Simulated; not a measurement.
# F, r2SCAN: a self-consistent calculation at fixed positions

Program: an electronic-structure code (development build), plane waves with its own PAW datasets. The system is an isolated atom, molecule or cluster in a periodic box.

## Input

Lengths are in Å, energies in eV and positions fractional. Keys for the starting density, mixing and convergence are left out.

```yaml
crystal:
  lattice:
    - [7.818346, 0.0, 0.0]
    - [0.0, 8.079563, 0.0]
    - [0.0, 0.0, 7.973354]
  atoms:
    - { symbol: F, position: [0.5, 0.5, 0.5], spin: 1.0 }
kpoints:
  mp_grid: { grid: [1, 1, 1], shift: [0.0, 0.0, 0.0] }
magnetization:
  spin_polarized: true
scf:
  occupations: { method: cold, width: 0.0213 }
hamiltonian:
  pseudopotentials: { kind: paw }
  xc: r2scan
basis:
  ecutwfc: 500
```

## Result

- Free energy: -805.9769 eV per cell, -805.9769 eV per atom (its zero depends on the PAW datasets)
- Energy extrapolated to zero smearing: -805.9769 eV per cell
- Valence electrons: 7
- k-points at the start of the run: 1 (the crystal's symmetry wasn't imposed)
- Spin: collinear
- Total spin moment of the cell: about 1.0 μB

Electrons near each atom are the smooth valence density's integral over a sphere (radii in Å: F 0.96). The spheres may overlap, only waves up to 11 Å⁻¹ are summed, and the values aren't ionic charges. The spin moments are the program's own, from other spheres that don't overlap.

| Atom | Electrons | Spin moment, μB |
|---|---|---|
| F 1 | 6.27 | 1.00 |

Long-wave Fourier components of the smooth valence density, as its integral over the cell times exp(-iG·r), in electrons:

| h k l | d, Å | Re | Im |
|---|---|---|---|
| 0 1 0 | 8.080 | -6.72 | 0.00 |
| 0 0 1 | 7.973 | -6.69 | 0.00 |
| 1 0 0 | 7.818 | -6.70 | 0.00 |
| 0 1 1 | 5.675 | 6.43 | 0.00 |
| 0 1 -1 | 5.675 | 6.43 | 0.00 |
| 1 1 0 | 5.619 | 6.50 | 0.00 |
| 1 -1 0 | 5.619 | 6.39 | 0.00 |
| 1 0 1 | 5.582 | 6.41 | 0.00 |
| 1 0 -1 | 5.582 | 6.41 | 0.00 |
| 1 1 1 | 4.593 | -6.22 | 0.00 |
| 1 1 -1 | 4.593 | -6.22 | 0.00 |
| 1 -1 1 | 4.593 | -6.12 | 0.00 |
| 1 -1 -1 | 4.593 | -6.12 | 0.00 |
| 0 2 0 | 4.040 | 5.99 | 0.00 |

This state isn't known to be the ground state.
